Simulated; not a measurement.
# B2, PBE: a self-consistent calculation at fixed positions

Program: an electronic-structure code (development build), plane waves with its own PAW datasets. The system is an isolated atom, molecule or cluster in a periodic box.

## Input

Lengths are in Å, energies in eV and positions fractional. Keys for the starting density, mixing and convergence are left out.

```yaml
crystal:
  lattice:
    - [9.917736, 0.0, 0.0]
    - [0.0, 10.905231, 0.0]
    - [0.0, 0.0, 12.489645]
  atoms:
    - { symbol: B, position: [0.870477, 0.137931, 0.837439] }
    - { symbol: B, position: [0.03773, 0.114004, 0.94677] }
kpoints:
  mp_grid: { grid: [1, 1, 1], shift: [0.0, 0.0, 0.0] }
magnetization:
  spin_polarized: false
scf:
  occupations: { method: fermi_dirac }
  lower_state_search: "off"
hamiltonian:
  pseudopotentials: { kind: paw }
  xc: pbe
basis:
  ecutwfc: 420
```

## Result

- Free energy: -301.3276 eV per cell, -150.6638 eV per atom (its zero depends on the PAW datasets)
- Energy extrapolated to zero smearing: -301.1482 eV per cell
- Valence electrons: 6
- k-points at the start of the run: 1
- Spin: not polarised

Electrons near each atom are the smooth valence density's integral over a sphere (radii in Å: B 1.15). The spheres may overlap, only waves up to 11 Å⁻¹ are summed, and the values aren't ionic charges.

| Atom | Electrons |
|---|---|
| B 1 | 1.98 |
| B 2 | 1.98 |

Long-wave Fourier components of the smooth valence density, as its integral over the cell times exp(-iG·r), in electrons:

| h k l | d, Å | Re | Im |
|---|---|---|---|
| 0 0 1 | 12.490 | 4.13 | 3.32 |
| 0 1 0 | 10.905 | 3.90 | -3.95 |
| 1 0 0 | 9.918 | 4.48 | 1.33 |
| 0 1 1 | 8.215 | 5.03 | -0.57 |
| 0 1 -1 | 8.215 | 0.48 | -4.74 |
| 1 0 1 | 7.767 | 1.81 | 2.62 |
| 1 0 -1 | 7.767 | 4.72 | -1.94 |
| 1 1 0 | 7.337 | 3.98 | -2.19 |
| 1 -1 0 | 7.337 | 1.94 | 3.63 |
| 1 1 1 | 6.326 | 3.21 | 0.57 |
| 1 1 -1 | 6.326 | 1.83 | -4.45 |
| 1 -1 1 | 6.326 | -0.50 | 2.63 |
| 1 -1 -1 | 6.326 | 4.29 | 1.82 |
| 0 0 2 | 6.245 | 0.77 | 3.53 |

This state isn't known to be the ground state.
